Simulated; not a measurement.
# Cu2Bi4O8, a composed functional: a self-consistent calculation at fixed positions

Program: an electronic-structure code (development build), plane waves with its own PAW datasets. The cell is strained, with displaced atoms. It was generated, and needn't be a real material.

## Input

Lengths are in Å, energies in eV and positions fractional. Keys for the starting density, mixing and convergence are left out.

```yaml
crystal:
  lattice:
    - [-0.036089, 0.008922, 5.972375]
    - [4.340692, -4.370966, 2.953341]
    - [4.348652, 4.342838, -3.006012]
  atoms:
    - { symbol: Cu, position: [0.186044, 0.006732, 0.999953] }
    - { symbol: Cu, position: [0.667186, 0.008442, 0.994179] }
    - { symbol: Bi, position: [0.317423, 0.857834, 0.490303] }
    - { symbol: Bi, position: [0.177846, 0.498953, 0.843215] }
    - { symbol: Bi, position: [0.652631, 0.158078, 0.49281] }
    - { symbol: Bi, position: [0.830423, 0.506258, 0.162379] }
    - { symbol: O, position: [0.860311, 0.892017, 0.32227] }
    - { symbol: O, position: [0.753716, 0.700874, 0.883742] }
    - { symbol: O, position: [0.425937, 0.105965, 0.686077] }
    - { symbol: O, position: [0.562313, 0.305786, 0.114947] }
    - { symbol: O, position: [0.258453, 0.076852, 0.291018] }
    - { symbol: O, position: [0.359559, 0.701703, 0.090674] }
    - { symbol: O, position: [0.053897, 0.904606, 0.68607] }
    - { symbol: O, position: [0.947064, 0.324911, 0.902449] }
kpoints:
  mp_grid: { grid: [4, 3, 3], shift: [0.5, 0.5, 0.5] }
magnetization:
  spin_polarized: false
scf:
  occupations: { method: fermi_dirac }
  lower_state_search: "off"
hamiltonian:
  pseudopotentials: { kind: paw }
  xc: { exchange: { slater: 0.45, rpbe: 0.55 }, correlation: lda }
basis:
  ecutwfc: 420
```

## Result

- Free energy: -67035.5046 eV per cell, -4788.2503 eV per atom (its zero depends on the PAW datasets)
- Energy extrapolated to zero smearing: -67035.4477 eV per cell
- Valence electrons: 146
- k-points at the start of the run: 18
- Spin: not polarised

Electrons near each atom are the smooth valence density's integral over a sphere (radii in Å: Cu 1.40, Bi 1.40, O 0.95). The spheres may overlap, only waves up to 11 Å⁻¹ are summed, and the values aren't ionic charges.

| Atom | Electrons |
|---|---|
| Cu 1 | 18.97 |
| Cu 2 | 18.71 |
| Bi 3 | 12.89 |
| Bi 4 | 12.68 |
| Bi 5 | 12.67 |
| Bi 6 | 12.66 |
| O 7 | 5.60 |
| O 8 | 5.57 |
| O 9 | 5.66 |
| O 10 | 5.61 |
| O 11 | 5.73 |
| O 12 | 5.62 |
| O 13 | 5.59 |
| O 14 | 5.61 |

Long-wave Fourier components of the smooth valence density, as its integral over the cell times exp(-iG·r), in electrons:

| h k l | d, Å | Re | Im |
|---|---|---|---|
| 0 1 0 | 6.176 | 35.6 | -0.87 |
| 0 0 1 | 6.136 | 33.3 | -0.75 |
| 1 0 -1 | 4.950 | -2.05 | -0.91 |
| 1 0 0 | 4.934 | -2.30 | -2.62 |
| 1 1 -1 | 4.921 | -0.04 | -0.53 |
| 1 1 0 | 4.894 | -3.22 | -1.57 |
| 0 1 -1 | 4.361 | -3.18 | -0.45 |
| 0 1 1 | 4.344 | -2.76 | -1.72 |
| 1 -1 -1 | 3.283 | 17.7 | 9.07 |
| 1 -1 0 | 3.282 | -20.4 | -13.9 |
| 1 0 -2 | 3.267 | -17.6 | -9.73 |
| 1 1 -2 | 3.262 | 19.5 | 9.84 |
| 1 2 -1 | 3.258 | -17.4 | -7.26 |
| 1 0 1 | 3.254 | 17.0 | 8.58 |

This state isn't known to be the ground state.
